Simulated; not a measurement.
# Cu6Nb2S8, PBE: a self-consistent calculation at fixed positions

Program: an electronic-structure code (development build), plane waves with its own PAW datasets. The cell is disordered. It was generated, and needn't be a real material.

## Input

Lengths are in Å, energies in eV and positions fractional. Keys for the starting density, mixing and convergence are left out.

```yaml
crystal:
  lattice:
    - [6.451987, 0.840717, -0.145275]
    - [0.804456, 7.419931, -0.641168]
    - [-0.856179, -1.079143, 7.372065]
  atoms:
    - { symbol: Cu, position: [0.216769, 0.242238, 0.275082] }
    - { symbol: Cu, position: [0.876988, 0.367034, 0.844763] }
    - { symbol: Cu, position: [0.838638, 0.519444, 0.227649] }
    - { symbol: Cu, position: [0.614522, 0.915675, 0.738971] }
    - { symbol: Cu, position: [0.291826, 0.653773, 0.366203] }
    - { symbol: Cu, position: [0.135101, 0.498241, 0.628793] }
    - { symbol: Nb, position: [0.911705, 0.9708, 0.104687] }
    - { symbol: Nb, position: [0.663633, 0.173433, 0.479768] }
    - { symbol: S, position: [0.90818, 0.8005, 0.500465] }
    - { symbol: S, position: [0.214219, 0.527347, 0.000335] }
    - { symbol: S, position: [0.538486, 0.311773, 0.131875] }
    - { symbol: S, position: [0.535382, 0.566306, 0.6721] }
    - { symbol: S, position: [0.148993, 0.90804, 0.784173] }
    - { symbol: S, position: [0.284829, 0.202561, 0.794805] }
    - { symbol: S, position: [0.131309, 0.028034, 0.487645] }
    - { symbol: S, position: [0.581147, 0.743447, 0.011748] }
kpoints:
  mp_grid: { grid: [3, 3, 3], shift: [0.0, 0.5, 0.5] }
magnetization:
  spin_polarized: false
scf:
  occupations: { method: fermi_dirac }
  lower_state_search: "off"
hamiltonian:
  pseudopotentials: { kind: paw }
  xc: pbe
basis:
  ecutwfc: 420
```

## Result

- Free energy: -56059.7551 eV per cell, -3503.7347 eV per atom (its zero depends on the PAW datasets)
- Energy extrapolated to zero smearing: -56059.5230 eV per cell
- Valence electrons: 188
- k-points at the start of the run: 14
- Spin: not polarised

Electrons near each atom are the smooth valence density's integral over a sphere (radii in Å: Cu 1.40, Nb 1.40, S 1.32). The spheres may overlap, only waves up to 11 Å⁻¹ are summed, and the values aren't ionic charges.

| Atom | Electrons |
|---|---|
| Cu 1 | 18.08 |
| Cu 2 | 18.04 |
| Cu 3 | 18.02 |
| Cu 4 | 18.10 |
| Cu 5 | 18.04 |
| Cu 6 | 18.03 |
| Nb 7 | 10.76 |
| Nb 8 | 10.82 |
| S 9 | 5.16 |
| S 10 | 5.07 |
| S 11 | 5.05 |
| S 12 | 5.07 |
| S 13 | 5.06 |
| S 14 | 5.09 |
| S 15 | 5.10 |
| S 16 | 5.01 |

Long-wave Fourier components of the smooth valence density, as the integral over the cell of the density times exp(-iG·r), in electrons:

| h k l | d, Å | Re | Im |
|---|---|---|---|
| 0 0 1 | 7.244 | -14.4 | -1.48 |
| 0 1 0 | 7.115 | -24.9 | -8.10 |
| 1 0 0 | 6.290 | 19.5 | -3.42 |
| 0 1 -1 | 5.714 | 8.17 | -18.0 |
| 1 1 0 | 5.290 | -21.2 | 2.32 |
| 1 0 -1 | 5.012 | 19.6 | 30.1 |
| 1 1 -1 | 4.875 | -3.06 | -9.86 |
| 0 1 1 | 4.613 | -1.50 | 5.19 |
| 1 0 1 | 4.524 | -9.56 | 16.0 |
| 1 -1 0 | 4.290 | -19.4 | 25.3 |
| 1 1 1 | 3.849 | -4.05 | -34.4 |
| 1 -1 1 | 3.787 | -12.8 | -34.7 |
| 0 0 2 | 3.622 | -38.7 | 4.19 |
| 1 -1 -1 | 3.603 | 33.6 | 14.7 |

This state isn't known to be the ground state.
